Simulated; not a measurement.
# Pt3In3Sm3, a composed functional: a self-consistent calculation at fixed positions

Program: an electronic-structure code (development build), plane waves with its own PAW datasets. The cell is a known structure type with other elements put in, at an estimated volume. It was generated, and needn't be a real material.

## Input

Lengths are in Å, energies in eV and positions fractional. Keys for the starting density, mixing and convergence are left out.

```yaml
crystal:
  lattice:
    - [3.808243, 6.596071, 0.0]
    - [-3.808243, 6.596071, 0.0]
    - [0.0, 0.0, 3.939493]
  atoms:
    - { symbol: Pt, position: [0.0, 0.0, 0.5] }
    - { symbol: In, position: [0.245, 0.755, 0.0] }
    - { symbol: In, position: [0.755, 0.0, 0.0] }
    - { symbol: In, position: [0.0, 0.245, 0.0] }
    - { symbol: Sm, position: [0.585, 0.415, 0.5] }
    - { symbol: Sm, position: [0.415, 0.0, 0.5] }
    - { symbol: Sm, position: [0.0, 0.585, 0.5] }
    - { symbol: Pt, position: [0.3333, 0.3334, 0.0] }
    - { symbol: Pt, position: [0.6667, 0.6666, 0.0] }
kpoints:
  mp_grid: { grid: [3, 3, 5], shift: [0.0, 0.0, 0.0] }
magnetization:
  spin_polarized: false
scf:
  occupations: { method: fermi_dirac }
  lower_state_search: "off"
hamiltonian:
  pseudopotentials: { kind: paw }
  xc: { exchange: { rpbe: 0.45, pbe: 0.55 }, correlation: pbe }
basis:
  ecutwfc: 420
```

## Result

- Free energy: -79135.1319 eV per cell, -8792.7924 eV per atom (its zero depends on the PAW datasets)
- Energy extrapolated to zero smearing: -79133.9686 eV per cell
- Valence electrons: 141
- k-points at the start of the run: 12
- Spin: not polarised

Electrons near each atom are the smooth valence density's integral over a sphere (radii in Å: Pt 1.40, In 1.40, Sm 1.40). The spheres may overlap, only waves up to 11 Å⁻¹ are summed, and the values aren't ionic charges.

| Atom | Electrons |
|---|---|
| Pt 1 | 17.15 |
| In 2 | 11.62 |
| In 3 | 11.63 |
| In 4 | 11.62 |
| Sm 5 | 13.74 |
| Sm 6 | 13.74 |
| Sm 7 | 13.74 |
| Pt 8 | 17.01 |
| Pt 9 | 17.01 |

Long-wave Fourier components of the smooth valence density, as its integral over the cell times exp(-iG·r), in electrons:

| h k l | d, Å | Re | Im |
|---|---|---|---|
| 1 0 0 | 6.596 | 2.21 | 0.00 |
| 1 1 0 | 6.596 | 2.21 | 0.00 |
| 0 1 0 | 6.596 | 2.19 | 0.00 |
| 0 0 1 | 3.939 | 8.68 | 0.00 |
| 2 1 0 | 3.808 | 17.6 | 2.49 |
| 1 2 0 | 3.808 | 17.6 | -2.49 |
| 1 -1 0 | 3.808 | 17.6 | -2.49 |
| 1 0 1 | 3.382 | -8.37 | 0.00 |
| 1 0 -1 | 3.382 | -8.37 | 0.00 |
| 1 1 1 | 3.382 | -8.37 | 0.00 |
| 1 1 -1 | 3.382 | -8.37 | 0.00 |
| 0 1 1 | 3.382 | -8.37 | 0.00 |
| 0 1 -1 | 3.382 | -8.37 | 0.00 |
| 2 0 0 | 3.298 | 10.4 | 0.00 |

This state isn't known to be the ground state.
